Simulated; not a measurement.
# PbRbF6, PBE: a self-consistent calculation at fixed positions

Program: an electronic-structure code (development build), plane waves with its own PAW datasets. The cell is a known structure type with other elements put in, then strained and with its atoms displaced. It was generated, and needn't be a real material.

## Input

Lengths are in Å, energies in eV and positions fractional. Keys for the starting density, mixing and convergence are left out.

```yaml
crystal:
  lattice:
    - [3.893769, 2.226078, 2.687636]
    - [-3.885306, 2.238708, 2.664534]
    - [0.015169, -4.428114, 2.64503]
  atoms:
    - { symbol: Pb, position: [0.007965, 0.993159, 0.995027] }
    - { symbol: Rb, position: [0.514521, 0.497858, 0.501867] }
    - { symbol: F, position: [0.725857, 0.793906, 0.101217] }
    - { symbol: F, position: [0.114196, 0.71841, 0.798006] }
    - { symbol: F, position: [0.78567, 0.106072, 0.713425] }
    - { symbol: F, position: [0.288617, 0.209162, 0.897279] }
    - { symbol: F, position: [0.898382, 0.283957, 0.207885] }
    - { symbol: F, position: [0.216932, 0.89566, 0.294635] }
kpoints:
  mp_grid: { grid: [4, 4, 4], shift: [0.0, 0.0, 0.0] }
magnetization:
  spin_polarized: false
scf:
  occupations: { method: fermi_dirac }
  lower_state_search: "off"
hamiltonian:
  pseudopotentials: { kind: paw }
  xc: pbe
basis:
  ecutwfc: 420
```

## Result

- Free energy: -20019.8500 eV per cell, -2502.4812 eV per atom (its zero depends on the PAW datasets)
- Energy extrapolated to zero smearing: -20019.7296 eV per cell
- Valence electrons: 65
- k-points at the start of the run: 36
- Spin: not polarised

Electrons near each atom are the smooth valence density's integral over a sphere (radii in Å: Pb 1.40, Rb 1.40, F 0.96). The spheres may overlap, only waves up to 11 Å⁻¹ are summed, and the values aren't ionic charges.

| Atom | Electrons |
|---|---|
| Pb 1 | 13.40 |
| Rb 2 | 7.43 |
| F 3 | 6.74 |
| F 4 | 6.77 |
| F 5 | 6.69 |
| F 6 | 6.72 |
| F 7 | 6.69 |
| F 8 | 6.69 |

Long-wave Fourier components of the smooth valence density, as its integral over the cell times exp(-iG·r), in electrons:

| h k l | d, Å | Re | Im |
|---|---|---|---|
| 1 0 0 | 5.164 | 14.4 | -0.24 |
| 0 1 0 | 5.147 | 15.1 | 0.28 |
| 0 0 1 | 5.095 | 14.8 | 0.46 |
| 1 -1 0 | 3.889 | 10.6 | -1.47 |
| 0 1 -1 | 3.862 | 11.0 | 0.23 |
| 1 0 -1 | 3.851 | 11.5 | -0.41 |
| 1 1 0 | 3.442 | 15.8 | -0.17 |
| 1 0 1 | 3.438 | 16.0 | -1.02 |
| 0 1 1 | 3.420 | 15.2 | 0.73 |
| 1 -1 1 | 3.101 | 10.0 | -0.29 |
| 1 1 -1 | 3.084 | 9.47 | 0.31 |
| 1 -1 -1 | 3.082 | 9.88 | -0.37 |
| 1 1 1 | 2.666 | -20.3 | 1.68 |
| 2 0 0 | 2.582 | -6.53 | -0.44 |

This state isn't known to be the ground state.
